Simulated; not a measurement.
# Tb2Ge2S8K2, PBE: a self-consistent calculation at fixed positions

Program: an electronic-structure code (development build), plane waves with its own PAW datasets. The cell is strained, with displaced atoms. It was generated, and needn't be a real material.

## Input

Lengths are in Å, energies in eV and positions fractional. Keys for the starting density, mixing and convergence are left out.

```yaml
crystal:
  lattice:
    - [6.442227, -0.064058, -0.025355]
    - [-0.06578, 6.515519, 0.016683]
    - [-2.683802, 0.046957, 8.188693]
  atoms:
    - { symbol: Tb, position: [0.204211, 0.137308, 0.535078] }
    - { symbol: Tb, position: [0.766671, 0.627848, 0.44624] }
    - { symbol: Ge, position: [0.237616, 0.576659, 0.304599] }
    - { symbol: Ge, position: [0.784105, 0.095358, 0.689935] }
    - { symbol: S, position: [0.027484, 0.886798, 0.300051] }
    - { symbol: S, position: [0.989903, 0.372119, 0.722635] }
    - { symbol: S, position: [0.037628, 0.843996, 0.741443] }
    - { symbol: S, position: [0.962465, 0.348892, 0.279293] }
    - { symbol: S, position: [0.590505, 0.091433, 0.841426] }
    - { symbol: S, position: [0.437027, 0.624575, 0.170912] }
    - { symbol: S, position: [0.575587, 0.055185, 0.432474] }
    - { symbol: S, position: [0.41285, 0.528277, 0.563002] }
    - { symbol: K, position: [0.281609, 0.123049, 0.070051] }
    - { symbol: K, position: [0.730547, 0.607816, 0.923569] }
kpoints:
  mp_grid: { grid: [3, 3, 3], shift: [0.0, 0.5, 0.0] }
magnetization:
  spin_polarized: false
scf:
  occupations: { method: fermi_dirac }
  lower_state_search: "off"
hamiltonian:
  pseudopotentials: { kind: paw }
  xc: pbe
basis:
  ecutwfc: 420
```

## Result

- Free energy: -38774.5399 eV per cell, -2769.6100 eV per atom (its zero depends on the PAW datasets)
- Energy extrapolated to zero smearing: -38773.6928 eV per cell
- Valence electrons: 132
- k-points at the start of the run: 14
- Spin: not polarised

Electrons near each atom are the smooth valence density's integral over a sphere (radii in Å: Tb 1.40, Ge 1.40, S 1.32, K 1.40). The spheres may overlap, only waves up to 11 Å⁻¹ are summed, and the values aren't ionic charges.

| Atom | Electrons |
|---|---|
| Tb 1 | 16.85 |
| Tb 2 | 16.81 |
| Ge 3 | 13.60 |
| Ge 4 | 13.62 |
| S 5 | 5.35 |
| S 6 | 5.41 |
| S 7 | 5.32 |
| S 8 | 5.39 |
| S 9 | 5.46 |
| S 10 | 5.61 |
| S 11 | 5.37 |
| S 12 | 5.42 |
| K 13 | 7.83 |
| K 14 | 7.83 |

Long-wave Fourier components of the smooth valence density, as its integral over the cell times exp(-iG·r), in electrons:

| h k l | d, Å | Re | Im |
|---|---|---|---|
| 0 0 1 | 8.178 | -36.4 | -1.83 |
| 0 1 0 | 6.514 | -1.23 | -2.74 |
| 1 0 0 | 6.113 | 9.65 | 0.37 |
| 1 0 -1 | 5.862 | 11.9 | -2.59 |
| 0 1 1 | 5.108 | 16.8 | 23.4 |
| 0 1 -1 | 5.083 | -15.6 | -19.4 |
| 1 -1 0 | 4.497 | 15.0 | -1.52 |
| 1 1 0 | 4.420 | -9.96 | -7.46 |
| 1 -1 -1 | 4.402 | -11.2 | 0.10 |
| 1 1 -1 | 4.314 | 7.43 | 0.74 |
| 1 0 1 | 4.291 | -27.8 | 3.28 |
| 0 0 2 | 4.089 | 1.86 | 5.03 |
| 1 0 -2 | 4.037 | 1.57 | -1.05 |
| 1 -1 1 | 3.599 | -10.5 | -1.22 |

This state isn't known to be the ground state.
